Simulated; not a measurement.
# WNaF6, a composed functional: a self-consistent calculation at fixed positions

Program: an electronic-structure code (development build), plane waves with its own PAW datasets. The cell is a known structure type with other elements put in, at an estimated volume. It was generated, and needn't be a real material.

## Input

Lengths are in Å, energies in eV and positions fractional. Keys for the starting density, mixing and convergence are left out.

```yaml
crystal:
  lattice:
    - [0.0, 3.971131, 3.971131]
    - [3.971131, 0.0, 3.971131]
    - [3.971131, 3.971131, 0.0]
  atoms:
    - { symbol: W, position: [0.0, 0.0, 0.0] }
    - { symbol: Na, position: [0.5, 0.5, 0.5] }
    - { symbol: F, position: [0.774, 0.226, 0.226] }
    - { symbol: F, position: [0.226, 0.774, 0.226] }
    - { symbol: F, position: [0.226, 0.774, 0.774] }
    - { symbol: F, position: [0.774, 0.226, 0.774] }
    - { symbol: F, position: [0.226, 0.226, 0.774] }
    - { symbol: F, position: [0.774, 0.774, 0.226] }
kpoints:
  mp_grid: { grid: [2, 2, 2], shift: [0, 0, 0] }
magnetization:
  spin_polarized: false
scf:
  occupations: { method: fermi_dirac, width: 0.0428 }
hamiltonian:
  pseudopotentials: { kind: paw }
  xc: { preset: r2scan0, exx: 0.36 }
basis:
  ecutwfc: 500
```

## Result

The hybrid ran on the mesh above. Its free energy and density were then corrected to a 4×4×4 mesh, by adding the change that an r2SCAN run showed between the two meshes.

- Free energy: -16737.6714 eV per cell, -2092.2089 eV per atom (its zero depends on the PAW datasets)
- Valence electrons: 65
- k-points at the start of the run: 3
- Spin: not polarised

Electrons near each atom are the smooth valence density's integral over a sphere (radii in Å: W 1.40, Na 1.40, F 0.96). The spheres may overlap, only waves up to 11 Å⁻¹ are summed, and the values aren't ionic charges.

| Atom | Electrons |
|---|---|
| W 1 | 14.75 |
| Na 2 | 8.60 |
| F 3 | 6.89 |
| F 4 | 6.89 |
| F 5 | 6.89 |
| F 6 | 6.89 |
| F 7 | 6.89 |
| F 8 | 6.89 |

Long-wave Fourier components of the smooth valence density, as its integral over the cell times exp(-iG·r), in electrons:

| h k l | d, Å | Re | Im |
|---|---|---|---|
| 0 1 0 | 4.585 | 7.96 | 0.00 |
| 1 0 0 | 4.585 | 7.96 | 0.00 |
| 0 0 1 | 4.585 | 7.96 | 0.00 |
| 1 1 1 | 4.585 | 7.96 | 0.00 |
| 0 1 1 | 3.971 | 29.2 | 0.00 |
| 1 0 1 | 3.971 | 29.2 | 0.00 |
| 1 1 0 | 3.971 | 29.2 | 0.00 |
| 1 -1 0 | 2.808 | 3.40 | 0.00 |
| 0 1 -1 | 2.808 | 3.40 | 0.00 |
| 1 0 -1 | 2.808 | 3.40 | 0.00 |
| 1 2 1 | 2.808 | 3.40 | 0.00 |
| 2 1 1 | 2.808 | 3.40 | 0.00 |
| 1 1 2 | 2.808 | 3.40 | 0.00 |
| 0 2 1 | 2.395 | -1.94 | 0.00 |

This state isn't known to be the ground state.
